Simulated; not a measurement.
# As2Mn2O7, a composed functional: a self-consistent calculation at fixed positions

Program: an electronic-structure code (development build), plane waves with its own PAW datasets. The cell is a slab in vacuum. It was generated, and needn't be a real material.

## Input

Lengths are in Å, energies in eV and positions fractional. Keys for the starting density, mixing and convergence are left out.

```yaml
crystal:
  lattice:
    - [5.454202, 0.0, 0.0]
    - [-1.368771, -5.391537, 0.0]
    - [0.0, 0.0, 21.02129509]
  atoms:
    - { symbol: As, position: [0.859449, 0.888018, 0.5791985] }
    - { symbol: As, position: [0.228199, 0.253687, 0.40435187] }
    - { symbol: Mn, position: [0.338542, 0.767421, 0.49262925], spin: 4.5 }
    - { symbol: Mn, position: [0.747716, 0.346367, 0.48905029], spin: 4.5 }
    - { symbol: O, position: [0.629272, 0.65102, 0.42489331] }
    - { symbol: O, position: [0.475334, 0.490897, 0.55488107] }
    - { symbol: O, position: [0.127617, 0.147213, 0.59564813] }
    - { symbol: O, position: [0.995557, 0.700143, 0.53279833] }
    - { symbol: O, position: [0.414836, 0.074161, 0.4387986] }
    - { symbol: O, position: [0.082298, 0.417743, 0.44403213] }
    - { symbol: O, position: [0.681521, 0.022997, 0.54145773] }
kpoints:
  mp_grid: { grid: [4, 4, 1], shift: [0.5, 0.0, 0.0] }
magnetization:
  spin_polarized: true
scf:
  occupations: { method: methfessel_paxton, width: 0.1019 }
hamiltonian:
  pseudopotentials: { kind: paw }
  xc: { exchange: { slater: 0.81, b88: 0.19 }, correlation: lda }
efield:
  axis: 3
  dipole_correction: true
  amplitude: 0.191
basis:
  ecutwfc: 420
```

## Result

- Free energy: -21215.9330 eV per cell, -1928.7212 eV per atom (its zero depends on the PAW datasets)
- Energy extrapolated to zero smearing: -21215.9340 eV per cell
- Valence electrons: 102
- k-points at the start of the run: 8
- Spin: collinear
- Total spin moment of the cell: about 8.0 μB

Electrons near each atom are the smooth valence density's integral over a sphere (radii in Å: As 1.40, Mn 1.40, O 0.95). The spheres may overlap, only waves up to 11 Å⁻¹ are summed, and the values aren't ionic charges. The spin moments are the program's own, from other spheres that don't overlap.

| Atom | Electrons | Spin moment, μB |
|---|---|---|
| As 1 | 15.91 | 0.02 |
| As 2 | 15.36 | 0.01 |
| Mn 3 | 14.10 | 3.46 |
| Mn 4 | 14.01 | 3.56 |
| O 5 | 5.32 | -0.39 |
| O 6 | 5.29 | -0.42 |
| O 7 | 5.43 | 0.18 |
| O 8 | 5.72 | 0.04 |
| O 9 | 5.70 | 0.05 |
| O 10 | 5.87 | 0.04 |
| O 11 | 5.88 | 0.05 |

Long-wave Fourier components of the smooth valence density, as its integral over the cell times exp(-iG·r), in electrons:

| h k l | d, Å | Re | Im |
|---|---|---|---|
| 0 0 1 | 21.021 | -93.5 | -1.86 |
| 0 0 2 | 10.511 | 70.7 | 2.80 |
| 0 0 3 | 7.007 | -41.0 | -2.42 |
| 0 1 0 | 5.391 | 1.87 | -3.31 |
| 1 0 0 | 5.287 | 0.53 | -2.09 |
| 0 0 4 | 5.255 | 13.1 | 1.06 |
| 0 1 1 | 5.223 | -9.76 | 8.94 |
| 0 1 -1 | 5.223 | 8.48 | -6.05 |
| 1 0 1 | 5.127 | -9.48 | 6.44 |
| 1 0 -1 | 5.127 | 10.8 | -5.34 |
| 0 1 2 | 4.797 | 12.9 | -9.57 |
| 0 1 -2 | 4.797 | -18.1 | 16.0 |
| 1 0 2 | 4.723 | 13.5 | -6.70 |
| 1 0 -2 | 4.723 | -20.8 | 13.2 |

This state isn't known to be the ground state.
